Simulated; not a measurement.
# Ni2TiSn, r2SCAN0: a self-consistent calculation at fixed positions

Program: an electronic-structure code (development build), plane waves with its own PAW datasets. The cell is strained, with displaced atoms. It was generated, and needn't be a real material.

## Input

Lengths are in Å, energies in eV and positions fractional. Keys for the starting density, mixing and convergence are left out.

```yaml
crystal:
  lattice:
    - [-0.134312, 2.996796, 2.937953]
    - [2.910621, -0.036583, 2.840224]
    - [2.980218, 2.968664, -0.106181]
  atoms:
    - { symbol: Ni, position: [0.262967, 0.253403, 0.244279], spin: -2.0 }
    - { symbol: Ni, position: [0.756944, 0.76483, 0.746003], spin: 2.0 }
    - { symbol: Ti, position: [0.494854, 0.513191, 0.520463], spin: 1.0 }
    - { symbol: Sn, position: [0.015143, 0.995348, 0.973661] }
kpoints:
  mp_grid: { grid: [5, 5, 5], shift: [0, 0, 0] }
magnetization:
  spin_polarized: true
scf:
  occupations: { method: fermi_dirac }
hamiltonian:
  pseudopotentials: { kind: paw }
  xc: r2scan0
basis:
  ecutwfc: 500
```

## Result

- Free energy: -20227.5155 eV per cell, -5056.8789 eV per atom (its zero depends on the PAW datasets)
- Energy extrapolated to zero smearing: -20227.5131 eV per cell
- Valence electrons: 62
- k-points at the start of the run: 63
- Spin: collinear
- Total spin moment of the cell: about 0.0 μB

Electrons near each atom are the smooth valence density's integral over a sphere (radii in Å: Ni 1.38, Ti 1.40, Sn 1.40). The spheres may overlap, only waves up to 11 Å⁻¹ are summed, and the values aren't ionic charges. The spin moments are the program's own, from other spheres that don't overlap.

| Atom | Electrons | Spin moment, μB |
|---|---|---|
| Ni 1 | 18.11 | -0.01 |
| Ni 2 | 18.14 | 0.00 |
| Ti 3 | 11.06 | 0.03 |
| Sn 4 | 12.74 | 0.00 |

Long-wave Fourier components of the smooth valence density, as the integral over the cell of the density times exp(-iG·r), in electrons:

| h k l | d, Å | Re | Im |
|---|---|---|---|
| 1 0 0 | 3.546 | 0.55 | -1.12 |
| 0 0 1 | 3.503 | 1.24 | 2.58 |
| 0 1 0 | 3.393 | 2.17 | 0.86 |
| 1 1 1 | 3.339 | 0.52 | 2.35 |
| 0 1 1 | 3.007 | -12.4 | 0.79 |
| 1 0 1 | 3.001 | -12.1 | 0.76 |
| 1 1 0 | 2.937 | -11.9 | 2.38 |
| 1 0 -1 | 2.177 | 33.3 | -2.75 |
| 1 -1 0 | 2.147 | 33.1 | -0.23 |
| 0 1 -1 | 2.103 | 32.4 | -2.45 |
| 1 1 2 | 2.101 | 32.0 | -1.36 |
| 2 1 1 | 2.095 | 32.1 | -4.02 |
| 1 2 1 | 2.033 | 31.0 | -3.68 |
| 1 -1 -1 | 1.855 | 1.53 | -2.43 |

This state isn't known to be the ground state.
